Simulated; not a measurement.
# ZrB11, r2SCAN: a self-consistent calculation at fixed positions

Program: an electronic-structure code (development build), plane waves with its own PAW datasets. The cell is a crystal's, with a point defect. It was generated, and needn't be a real material.

## Input

Lengths are in Å, energies in eV and positions fractional. Keys for the starting density, mixing and convergence are left out.

```yaml
crystal:
  lattice:
    - [0.048715, 3.714289, 3.749253]
    - [3.795632, 0.068839, 3.729129]
    - [3.786496, 3.685029, 0.077975]
  atoms:
    - { symbol: Zr, position: [0.04286, 0.969974, 0.004072] }
    - { symbol: B, position: [0.824127, 0.516408, 0.500575] }
    - { symbol: B, position: [0.841834, 0.517639, 0.142015] }
    - { symbol: B, position: [0.436415, 0.854569, 0.190278] }
    - { symbol: B, position: [0.144487, 0.517472, 0.468556] }
    - { symbol: B, position: [0.505201, 0.165277, 0.49139] }
    - { symbol: B, position: [0.491375, 0.13396, 0.870991] }
    - { symbol: B, position: [0.18454, 0.519792, 0.828231] }
    - { symbol: B, position: [0.171194, 0.818984, 0.508853] }
    - { symbol: B, position: [0.538453, 0.518189, 0.802404] }
    - { symbol: B, position: [0.498345, 0.50843, 0.136475] }
    - { symbol: B, position: [0.848105, 0.141208, 0.473924] }
kpoints:
  mp_grid: { grid: [4, 4, 4], shift: [0.5, 0.0, 0.0] }
magnetization:
  spin_polarized: false
scf:
  occupations: { method: fermi_dirac, width: 0.084 }
  lower_state_search: "off"
hamiltonian:
  pseudopotentials: { kind: paw }
  xc: r2scan
basis:
  ecutwfc: 500
```

## Result

- Free energy: -5914.5641 eV per cell, -492.8803 eV per atom (its zero depends on the PAW datasets)
- Energy extrapolated to zero smearing: -5914.5333 eV per cell
- Valence electrons: 45
- k-points at the start of the run: 32
- Spin: not polarised

Electrons near each atom are the smooth valence density's integral over a sphere (radii in Å: Zr 1.40, B 1.15). The spheres may overlap, only waves up to 11 Å⁻¹ are summed, and the values aren't ionic charges.

| Atom | Electrons |
|---|---|
| Zr 1 | 10.04 |
| B 2 | 3.45 |
| B 3 | 3.23 |
| B 4 | 3.60 |
| B 5 | 3.39 |
| B 6 | 3.03 |
| B 7 | 3.29 |
| B 8 | 3.49 |
| B 9 | 3.74 |
| B 10 | 3.44 |
| B 11 | 3.47 |
| B 12 | 3.28 |

Long-wave Fourier components of the smooth valence density, as its integral over the cell times exp(-iG·r), in electrons:

| h k l | d, Å | Re | Im |
|---|---|---|---|
| 1 1 1 | 4.359 | 1.90 | -2.73 |
| 1 0 0 | 4.285 | 4.10 | -2.71 |
| 0 1 0 | 4.252 | 1.43 | 1.56 |
| 0 0 1 | 4.238 | 4.33 | -0.78 |
| 0 1 1 | 3.766 | 7.26 | 1.41 |
| 1 1 0 | 3.699 | 8.14 | 0.27 |
| 1 0 1 | 3.664 | 3.67 | -2.70 |
| 1 2 1 | 2.659 | 0.84 | -1.63 |
| 1 1 2 | 2.640 | 1.48 | 0.34 |
| 2 1 1 | 2.638 | 2.04 | 0.13 |
| 1 0 -1 | 2.619 | 0.89 | -1.11 |
| 1 -1 0 | 2.613 | 1.15 | -3.72 |
| 0 1 -1 | 2.569 | 2.71 | 1.89 |
| 1 2 2 | 2.284 | 6.73 | 1.57 |

This state isn't known to be the ground state.
